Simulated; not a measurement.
# VPbO3, r2SCANh: a self-consistent calculation at fixed positions

Program: an electronic-structure code (development build), plane waves with its own PAW datasets. The cell matches entry 4000425 of the Crystallography Open Database, at 0.966 times its volume per atom.

## Input

Lengths are in Å, energies in eV and positions fractional. Keys for the starting density, mixing and convergence are left out.

```yaml
crystal:
  lattice:
    - [3.75604792, 0.0, 0.0]
    - [0.0, 3.75604792, 0.0]
    - [0.0, 0.0, 4.616221]
  atoms:
    - { symbol: V, position: [0.0, 0.0, 0.0], spin: 2.0 }
    - { symbol: Pb, position: [0.5, 0.5, 0.5708], spin: 0.0 }
    - { symbol: O, position: [0.5, 0.0, 0.8806], spin: 0.0 }
    - { symbol: O, position: [0.0, 0.5, 0.8806], spin: 0.0 }
    - { symbol: O, position: [0.0, 0.0, 0.358], spin: 0.0 }
kpoints:
  mp_grid: { grid: [3, 3, 2], shift: [0, 0, 0] }
magnetization:
  spin_polarized: true
scf:
  occupations: { method: fermi_dirac, width: 0.044 }
hamiltonian:
  pseudopotentials: { kind: paw }
  xc: r2scanh
basis:
  ecutwfc: 500
```

## Result

The hybrid ran on the mesh above. Its free energy and density were then corrected to a 5×5×4 mesh, by adding the change that an r2SCAN run showed between the two meshes.

- Free energy: -16544.1370 eV per cell, -3308.8274 eV per atom (its zero depends on the PAW datasets)
- Valence electrons: 45
- k-points at the start of the run: 6
- Spin: collinear
- Total spin moment of the cell: about 1.0 μB

Electrons near each atom are the smooth valence density's integral over a sphere (radii in Å: V 1.40, Pb 1.40, O 0.95). The spheres may overlap, only waves up to 11 Å⁻¹ are summed, and the values aren't ionic charges. The spin moments are the program's own, from other spheres that don't overlap.

| Atom | Electrons | Spin moment, μB |
|---|---|---|
| V 1 | 13.57 | 0.72 |
| Pb 2 | 11.94 | 0.00 |
| O 3 | 5.79 | 0.01 |
| O 4 | 5.79 | 0.01 |
| O 5 | 5.75 | -0.09 |

Long-wave Fourier components of the smooth valence density, as its integral over the cell times exp(-iG·r), in electrons:

| h k l | d, Å | Re | Im |
|---|---|---|---|
| 0 0 1 | 4.616 | 5.54 | 7.50 |
| 0 1 0 | 3.756 | 5.24 | 0.00 |
| 1 0 0 | 3.756 | 5.24 | 0.00 |
| 0 1 1 | 2.913 | 11.8 | -6.55 |
| 0 1 -1 | 2.913 | 11.8 | 6.55 |
| 1 0 1 | 2.913 | 11.8 | -6.55 |
| 1 0 -1 | 2.913 | 11.8 | 6.55 |
| 1 1 0 | 2.656 | 9.78 | 0.00 |
| 1 -1 0 | 2.656 | 9.78 | 0.00 |
| 0 0 2 | 2.308 | 9.88 | 6.68 |
| 1 1 1 | 2.302 | -5.91 | -5.54 |
| 1 1 -1 | 2.302 | -5.91 | 5.54 |
| 1 -1 1 | 2.302 | -5.91 | -5.54 |
| 1 -1 -1 | 2.302 | -5.91 | 5.54 |

This state isn't known to be the ground state. A hybrid can settle in a wrong state on a partly filled d or f shell, so these values are doubtful.
